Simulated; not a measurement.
# S2NaCr, HSE06: a self-consistent calculation at fixed positions

Program: an electronic-structure code (development build), plane waves with its own PAW datasets. The cell is a crystal's, with a point defect. It was generated, and needn't be a real material.

## Input

Lengths are in Å, energies in eV and positions fractional. Keys for the starting density, mixing and convergence are left out.

```yaml
crystal:
  lattice:
    - [3.556019, 0.032731, 0.032647]
    - [-1.749664, 3.107968, 0.009978]
    - [-1.708546, 1.08091, 6.310507]
  atoms:
    - { symbol: S, position: [0.458099, 0.471241, 0.506133] }
    - { symbol: Na, position: [0.217384, 0.696036, 0.774672] }
    - { symbol: S, position: [0.796377, 0.316828, 0.225764] }
    - { symbol: Cr, position: [0.025406, 0.02258, 0.984545], spin: 3.0 }
kpoints:
  mp_grid: { grid: [4, 4, 2], shift: [0, 0, 0] }
magnetization:
  spin_polarized: true
scf:
  occupations: { method: methfessel_paxton, width: 0.0101 }
hamiltonian:
  pseudopotentials: { kind: paw }
  xc: hse06
basis:
  ecutwfc: 420
```

## Result

The hybrid ran on the mesh above. Its free energy and density were then corrected to a 6×6×3 mesh, by adding the change that a PBE run showed between the two meshes.

- Free energy: -6665.8978 eV per cell, -1666.4744 eV per atom (its zero depends on the PAW datasets)
- Valence electrons: 35
- k-points at the start of the run: 20
- Spin: collinear
- Total spin moment of the cell: about 3.8 μB

Electrons near each atom are the smooth valence density's integral over a sphere (radii in Å: S 1.32, Na 1.40, Cr 1.40). The spheres may overlap, only waves up to 11 Å⁻¹ are summed, and the values aren't ionic charges. The spin moments are the program's own, from other spheres that don't overlap.

| Atom | Electrons | Spin moment, μB |
|---|---|---|
| S 1 | 5.13 | -0.07 |
| Na 2 | 8.70 | 0.04 |
| S 3 | 5.17 | -0.31 |
| Cr 4 | 13.11 | 3.63 |

Long-wave Fourier components of the smooth valence density, as the integral over the cell of the density times exp(-iG·r), in electrons:

| h k l | d, Å | Re | Im |
|---|---|---|---|
| 0 0 1 | 6.317 | 9.43 | 4.56 |
| 0 0 2 | 3.158 | 3.35 | 2.59 |
| 1 0 0 | 3.085 | 8.91 | -6.21 |
| 0 1 0 | 3.074 | 3.56 | 2.07 |
| 1 -1 -1 | 3.023 | 6.60 | 2.63 |
| 0 1 1 | 2.982 | 2.95 | -0.68 |
| 1 0 -1 | 2.937 | 3.03 | -2.77 |
| 1 -1 0 | 2.924 | 2.82 | 0.50 |
| 1 0 1 | 2.632 | 18.9 | -0.04 |
| 0 1 -1 | 2.588 | 17.0 | 0.31 |
| 1 -1 -2 | 2.565 | 17.9 | -0.75 |
| 0 1 2 | 2.431 | 6.83 | -4.13 |
| 1 -1 1 | 2.393 | 4.31 | -3.69 |
| 1 0 -2 | 2.377 | 2.35 | 0.74 |

This state isn't known to be the ground state. The atoms' spin moments are those before the correction to the finer mesh. A hybrid can settle in a wrong state on a partly filled d or f shell, so these values are doubtful.
